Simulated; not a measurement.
# Si2Ir2NdAg2EuGe2, revPBE: a self-consistent calculation at fixed positions

Program: an electronic-structure code (development build), plane waves with its own PAW datasets. The cell is a stack of two films. It was generated, and needn't be a real material.

## Input

Lengths are in Å, energies in eV and positions fractional. Keys for the starting density, mixing and convergence are left out.

```yaml
crystal:
  lattice:
    - [5.054359, 0.027859, 0.028519]
    - [-0.742229, -4.06515, 0.001306]
    - [0.056299, -0.013226, 10.011278]
  atoms:
    - { symbol: Si, position: [0.584376, 0.560025, 0.352504] }
    - { symbol: Si, position: [0.886091, 0.208604, 0.053116] }
    - { symbol: Ir, position: [0.661389, 0.584619, 0.109646] }
    - { symbol: Ir, position: [0.779526, 0.174615, 0.322097] }
    - { symbol: Nd, position: [0.221982, 0.875803, 0.214047] }
    - { symbol: Ag, position: [0.35313, 0.228699, 0.906185] }
    - { symbol: Ag, position: [0.845739, 0.771489, 0.895405] }
    - { symbol: Eu, position: [0.883353, 0.246151, 0.656129] }
    - { symbol: Ge, position: [0.392089, 0.724035, 0.768625] }
    - { symbol: Ge, position: [0.378662, 0.763375, 0.535107] }
kpoints:
  mp_grid: { grid: [4, 5, 2], shift: [0.5, 0.5, 0.5] }
magnetization:
  spin_polarized: false
scf:
  occupations: { method: fermi_dirac }
  lower_state_search: "off"
hamiltonian:
  pseudopotentials: { kind: paw }
  xc: revpbe
basis:
  ecutwfc: 420
```

## Result

- Free energy: -65060.6637 eV per cell, -6506.0664 eV per atom (its zero depends on the PAW datasets)
- Energy extrapolated to zero smearing: -65059.9315 eV per cell
- Valence electrons: 139
- k-points at the start of the run: 20
- Spin: not polarised

Electrons near each atom are the smooth valence density's integral over a sphere (radii in Å: Si 1.40, Ir 1.40, Nd 1.40, Ag 1.40, Eu 1.40, Ge 1.40). The spheres may overlap, only waves up to 11 Å⁻¹ are summed, and the values aren't ionic charges.

| Atom | Electrons |
|---|---|
| Si 1 | 4.32 |
| Si 2 | 3.85 |
| Ir 3 | 16.35 |
| Ir 4 | 16.20 |
| Nd 5 | 11.62 |
| Ag 6 | 18.22 |
| Ag 7 | 18.42 |
| Eu 8 | 14.72 |
| Ge 9 | 13.14 |
| Ge 10 | 13.00 |

Long-wave Fourier components of the smooth valence density, as its integral over the cell times exp(-iG·r), in electrons:

| h k l | d, Å | Re | Im |
|---|---|---|---|
| 0 0 1 | 10.011 | 18.7 | 9.35 |
| 0 0 2 | 5.005 | -9.48 | 9.67 |
| 1 0 0 | 4.967 | -12.0 | 11.8 |
| 1 0 1 | 4.470 | 9.88 | 2.45 |
| 1 0 -1 | 4.429 | -14.3 | 4.90 |
| 0 1 0 | 4.061 | 3.26 | 10.4 |
| 0 1 1 | 3.767 | -10.1 | 3.26 |
| 0 1 -1 | 3.760 | -1.37 | 7.10 |
| 1 0 2 | 3.546 | -4.04 | -3.15 |
| 1 0 -2 | 3.505 | -7.05 | -0.51 |
| 1 -1 0 | 3.475 | -0.30 | 4.69 |
| 0 0 3 | 3.337 | -6.43 | 21.0 |
| 1 -1 1 | 3.288 | 26.2 | -24.3 |
| 1 -1 -1 | 3.277 | 47.7 | -34.5 |

This state isn't known to be the ground state.
